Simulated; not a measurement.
# SZn, a composed functional: a self-consistent calculation at fixed positions

Program: an electronic-structure code (development build), plane waves with its own PAW datasets. The cell is a known structure type with other elements put in, at an estimated volume. It was generated, and needn't be a real material.

## Input

Lengths are in Å, energies in eV and positions fractional. Keys for the starting density, mixing and convergence are left out.

```yaml
crystal:
  lattice:
    - [3.278767, 0.0, 0.0]
    - [0.0, 3.278767, 0.0]
    - [0.0, 0.0, 3.278767]
  atoms:
    - { symbol: S, position: [0.0, 0.0, 0.0] }
    - { symbol: Zn, position: [0.5, 0.5, 0.5] }
kpoints:
  mp_grid: { grid: [4, 4, 4], shift: [0, 0, 0] }
magnetization:
  spin_polarized: false
scf:
  occupations: { method: gaussian, width: 0.0101 }
hamiltonian:
  pseudopotentials: { kind: paw }
  xc:
    exchange: hjs_pbesol
    correlation: pbesol
    exx: { coeff: 0.179, omega: 0.216 }
basis:
  ecutwfc: 420
```

## Result

The hybrid ran on the mesh above. Its free energy and density were then corrected to a 6×6×6 mesh, by adding the change that a PBEsol run showed between the two meshes.

- Free energy: -4177.1623 eV per cell, -2088.5812 eV per atom (its zero depends on the PAW datasets)
- Valence electrons: 18
- k-points at the start of the run: 10
- Spin: not polarised

Electrons near each atom are the smooth valence density's integral over a sphere (radii in Å: S 1.32, Zn 1.40). The spheres may overlap, only waves up to 11 Å⁻¹ are summed, and the values aren't ionic charges.

| Atom | Electrons |
|---|---|
| S 1 | 5.14 |
| Zn 2 | 10.76 |

Long-wave Fourier components of the smooth valence density, as its integral over the cell times exp(-iG·r), in electrons:

| h k l | d, Å | Re | Im |
|---|---|---|---|
| 0 0 1 | 3.279 | -5.76 | 0.00 |
| 0 1 0 | 3.279 | -5.76 | 0.00 |
| 1 0 0 | 3.279 | -5.76 | 0.00 |
| 0 1 1 | 2.318 | 8.56 | 0.00 |
| 0 1 -1 | 2.318 | 8.56 | 0.00 |
| 1 0 1 | 2.318 | 8.56 | 0.00 |
| 1 0 -1 | 2.318 | 8.56 | 0.00 |
| 1 1 0 | 2.318 | 8.56 | 0.00 |
| 1 -1 0 | 2.318 | 8.56 | 0.00 |
| 1 1 1 | 1.893 | -5.62 | 0.00 |
| 1 1 -1 | 1.893 | -5.62 | 0.00 |
| 1 -1 1 | 1.893 | -5.62 | 0.00 |
| 1 -1 -1 | 1.893 | -5.62 | 0.00 |
| 0 0 2 | 1.639 | 5.55 | 0.00 |

This state isn't known to be the ground state.
